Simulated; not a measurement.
# Ta2O5, PBE: a self-consistent calculation at fixed positions

Program: an electronic-structure code (development build), plane waves with its own PAW datasets. The cell matches entry 2102124 of the Crystallography Open Database, at 1.000 times its volume per atom.

## Input

Lengths are in Å, energies in eV and positions fractional. Keys for the starting density, mixing and convergence are left out.

```yaml
crystal:
  lattice:
    - [2.6126, 2.34955, 0.0]
    - [2.6126, -2.34955, 0.0]
    - [1.82822, 0.0, -5.56057]
  atoms:
    - { symbol: Ta, position: [0.2172, 0.2172, 0.7304] }
    - { symbol: Ta, position: [0.7828, 0.7828, 0.2696] }
    - { symbol: O, position: [0.353, 0.025, 0.066] }
    - { symbol: O, position: [0.975, 0.647, 0.934] }
    - { symbol: O, position: [0.771, 0.409, 0.677] }
    - { symbol: O, position: [0.591, 0.229, 0.323] }
    - { symbol: O, position: [0.201, 0.799, 0.5] }
kpoints:
  mp_grid: { grid: [5, 5, 3], shift: [0.0, 0.0, 0.5] }
magnetization:
  spin_polarized: false
scf:
  occupations: { method: fermi_dirac }
  lower_state_search: "off"
hamiltonian:
  pseudopotentials: { kind: paw }
  xc: pbe
basis:
  ecutwfc: 420
```

## Result

- Free energy: -22702.4736 eV per cell, -3243.2105 eV per atom (its zero depends on the PAW datasets)
- Energy extrapolated to zero smearing: -22702.4718 eV per cell
- Valence electrons: 56
- k-points at the start of the run: 24
- Spin: not polarised

Electrons near each atom are the smooth valence density's integral over a sphere (radii in Å: Ta 1.40, O 0.95). The spheres may overlap, only waves up to 11 Å⁻¹ are summed, and the values aren't ionic charges.

| Atom | Electrons |
|---|---|
| Ta 1 | 12.03 |
| Ta 2 | 12.03 |
| O 3 | 5.76 |
| O 4 | 5.76 |
| O 5 | 6.01 |
| O 6 | 6.01 |
| O 7 | 5.81 |

Long-wave Fourier components of the smooth valence density, as its integral over the cell times exp(-iG·r), in electrons:

| h k l | d, Å | Re | Im |
|---|---|---|---|
| 0 0 1 | 5.561 | -2.67 | 0.00 |
| 0 1 0 | 3.413 | 2.89 | 0.32 |
| 1 0 0 | 3.413 | 2.89 | -0.32 |
| 0 1 1 | 3.235 | 11.1 | -5.64 |
| 1 0 1 | 3.235 | 11.1 | 5.64 |
| 0 0 2 | 2.780 | -6.49 | 0.00 |
| 0 1 -1 | 2.665 | -6.41 | 7.69 |
| 1 0 -1 | 2.665 | -6.41 | -7.69 |
| 1 1 1 | 2.587 | -1.24 | 0.00 |
| 1 1 0 | 2.482 | -7.55 | 0.00 |
| 0 1 2 | 2.425 | -1.94 | 7.56 |
| 1 0 2 | 2.425 | -1.94 | -7.56 |
| 1 -1 0 | 2.350 | -2.00 | -14.3 |
| 1 1 2 | 2.229 | -3.59 | 0.00 |

This state isn't known to be the ground state.
